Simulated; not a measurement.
# Co2S8Sc4, revPBE: a self-consistent calculation at fixed positions

Program: an electronic-structure code (development build), plane waves with its own PAW datasets. The cell is a known structure type with other elements put in, at an estimated volume. It was generated, and needn't be a real material.

## Input

Lengths are in Å, energies in eV and positions fractional. Keys for the starting density, mixing and convergence are left out.

```yaml
crystal:
  lattice:
    - [0.0, 5.329933, 5.329933]
    - [5.329933, 0.0, 5.329933]
    - [5.329933, 5.329933, 0.0]
  atoms:
    - { symbol: Co, position: [0.0, 0.0, 0.0] }
    - { symbol: Co, position: [0.25, 0.25, 0.25] }
    - { symbol: S, position: [0.383, 0.383, 0.383] }
    - { symbol: S, position: [0.399, 0.867, 0.867] }
    - { symbol: S, position: [0.383, 0.383, 0.851] }
    - { symbol: S, position: [0.867, 0.399, 0.867] }
    - { symbol: S, position: [0.851, 0.383, 0.383] }
    - { symbol: S, position: [0.867, 0.867, 0.867] }
    - { symbol: S, position: [0.383, 0.851, 0.383] }
    - { symbol: S, position: [0.867, 0.867, 0.399] }
    - { symbol: Sc, position: [0.625, 0.625, 0.625] }
    - { symbol: Sc, position: [0.125, 0.625, 0.625] }
    - { symbol: Sc, position: [0.625, 0.625, 0.125] }
    - { symbol: Sc, position: [0.625, 0.125, 0.625] }
kpoints:
  mp_grid: { grid: [3, 3, 3], shift: [0.0, 0.0, 0.0] }
magnetization:
  spin_polarized: false
scf:
  occupations: { method: fermi_dirac }
  lower_state_search: "off"
hamiltonian:
  pseudopotentials: { kind: paw }
  xc: revpbe
basis:
  ecutwfc: 420
```

## Result

- Free energy: -26068.0591 eV per cell, -1862.0042 eV per atom (its zero depends on the PAW datasets)
- Energy extrapolated to zero smearing: -26067.7407 eV per cell
- Valence electrons: 126
- k-points at the start of the run: 4
- Spin: not polarised

Electrons near each atom are the smooth valence density's integral over a sphere (radii in Å: Co 1.39, S 1.32, Sc 1.40). The spheres may overlap, only waves up to 11 Å⁻¹ are summed, and the values aren't ionic charges.

| Atom | Electrons |
|---|---|
| Co 1 | 16.14 |
| Co 2 | 16.14 |
| S 3 | 5.38 |
| S 4 | 5.38 |
| S 5 | 5.38 |
| S 6 | 5.38 |
| S 7 | 5.38 |
| S 8 | 5.38 |
| S 9 | 5.38 |
| S 10 | 5.38 |
| Sc 11 | 9.56 |
| Sc 12 | 9.56 |
| Sc 13 | 9.56 |
| Sc 14 | 9.56 |

Long-wave Fourier components of the smooth valence density, as its integral over the cell times exp(-iG·r), in electrons:

| h k l | d, Å | Re | Im |
|---|---|---|---|
| 0 1 0 | 6.154 | 0.35 | -0.35 |
| 1 0 0 | 6.154 | 0.35 | -0.35 |
| 1 1 1 | 6.154 | 0.35 | 0.35 |
| 0 0 1 | 6.154 | 0.35 | -0.35 |
| 1 2 1 | 3.769 | 27.8 | 0.00 |
| 2 1 1 | 3.769 | 27.8 | 0.00 |
| 0 1 -1 | 3.769 | 27.8 | 0.00 |
| 1 0 -1 | 3.769 | 27.8 | 0.00 |
| 1 1 2 | 3.769 | 27.8 | 0.00 |
| 1 -1 0 | 3.769 | 27.8 | 0.00 |
| 0 2 1 | 3.214 | 21.8 | 21.8 |
| 1 2 2 | 3.214 | 21.8 | -21.8 |
| 2 0 1 | 3.214 | 21.8 | 21.8 |
| 2 1 2 | 3.214 | 21.8 | -21.8 |

This state isn't known to be the ground state.
